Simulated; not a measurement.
# O8V4, PBE: a self-consistent calculation at fixed positions

Program: an electronic-structure code (development build), plane waves with its own PAW datasets. The cell is strained, with displaced atoms. It was generated, and needn't be a real material.

## Input

Lengths are in Å, energies in eV and positions fractional. Keys for the starting density, mixing and convergence are left out.

```yaml
crystal:
  lattice:
    - [4.66795524, 2.95756948, -0.00226746]
    - [4.6712988, -2.96283922, -0.00632075]
    - [0.02868455, -0.00320122, -4.65714485]
  atoms:
    - { symbol: O, position: [0.1125948, 0.12550116, 0.22399415] }
    - { symbol: O, position: [0.89278422, 0.85994915, 0.79218385] }
    - { symbol: V, position: [0.2749606, 0.73250904, 0.00169667] }
    - { symbol: V, position: [0.73193464, 0.27840127, 0.99736034] }
    - { symbol: V, position: [0.22815607, 0.24492347, 0.50154617] }
    - { symbol: V, position: [0.77050428, 0.759227, 0.50219467] }
    - { symbol: O, position: [0.37392593, 0.8910631, 0.70320515] }
    - { symbol: O, position: [0.08919341, 0.62637389, 0.28097344] }
    - { symbol: O, position: [0.63767631, 0.1068298, 0.32187796] }
    - { symbol: O, position: [0.89912993, 0.36712984, 0.70928358] }
    - { symbol: O, position: [0.59640865, 0.6218177, 0.20018859] }
    - { symbol: O, position: [0.40052752, 0.37635243, 0.80733376] }
kpoints:
  mp_grid: { grid: [4, 4, 4], shift: [0.0, 0.0, 0.0] }
magnetization:
  spin_polarized: false
scf:
  occupations: { method: tetrahedron }
  lower_state_search: "off"
hamiltonian:
  pseudopotentials: { kind: paw }
  xc: pbe
basis:
  ecutwfc: 420
```

## Result

- Free energy: -16195.8859 eV per cell, -1349.6572 eV per atom (its zero depends on the PAW datasets)
- Valence electrons: 100
- k-points at the start of the run: 36
- Spin: not polarised

Electrons near each atom are the smooth valence density's integral over a sphere (radii in Å: O 0.95, V 1.40). The spheres may overlap, only waves up to 11 Å⁻¹ are summed, and the values aren't ionic charges.

| Atom | Electrons |
|---|---|
| O 1 | 5.71 |
| O 2 | 5.69 |
| V 3 | 13.12 |
| V 4 | 13.04 |
| V 5 | 13.23 |
| V 6 | 13.30 |
| O 7 | 5.68 |
| O 8 | 5.69 |
| O 9 | 5.65 |
| O 10 | 5.72 |
| O 11 | 5.71 |
| O 12 | 5.68 |

Long-wave Fourier components of the smooth valence density, as its integral over the cell times exp(-iG·r), in electrons:

| h k l | d, Å | Re | Im |
|---|---|---|---|
| 0 1 0 | 5.003 | -1.60 | 0.29 |
| 1 0 0 | 4.998 | 1.05 | 0.44 |
| 1 1 0 | 4.670 | 0.39 | -0.97 |
| 0 0 1 | 4.657 | -0.46 | 0.34 |
| 0 1 1 | 3.417 | -4.83 | 1.08 |
| 1 0 1 | 3.412 | -5.00 | -1.16 |
| 1 0 -1 | 3.403 | -5.60 | -0.14 |
| 0 1 -1 | 3.400 | -6.40 | 0.96 |
| 1 1 1 | 3.309 | 35.4 | -1.15 |
| 1 1 -1 | 3.286 | 35.4 | -0.58 |
| 1 -1 0 | 2.960 | 0.65 | -0.20 |
| 1 2 0 | 2.757 | -7.45 | -0.56 |
| 2 1 0 | 2.754 | -10.6 | 0.94 |
| 0 2 0 | 2.501 | -27.1 | 1.24 |

This state isn't known to be the ground state.
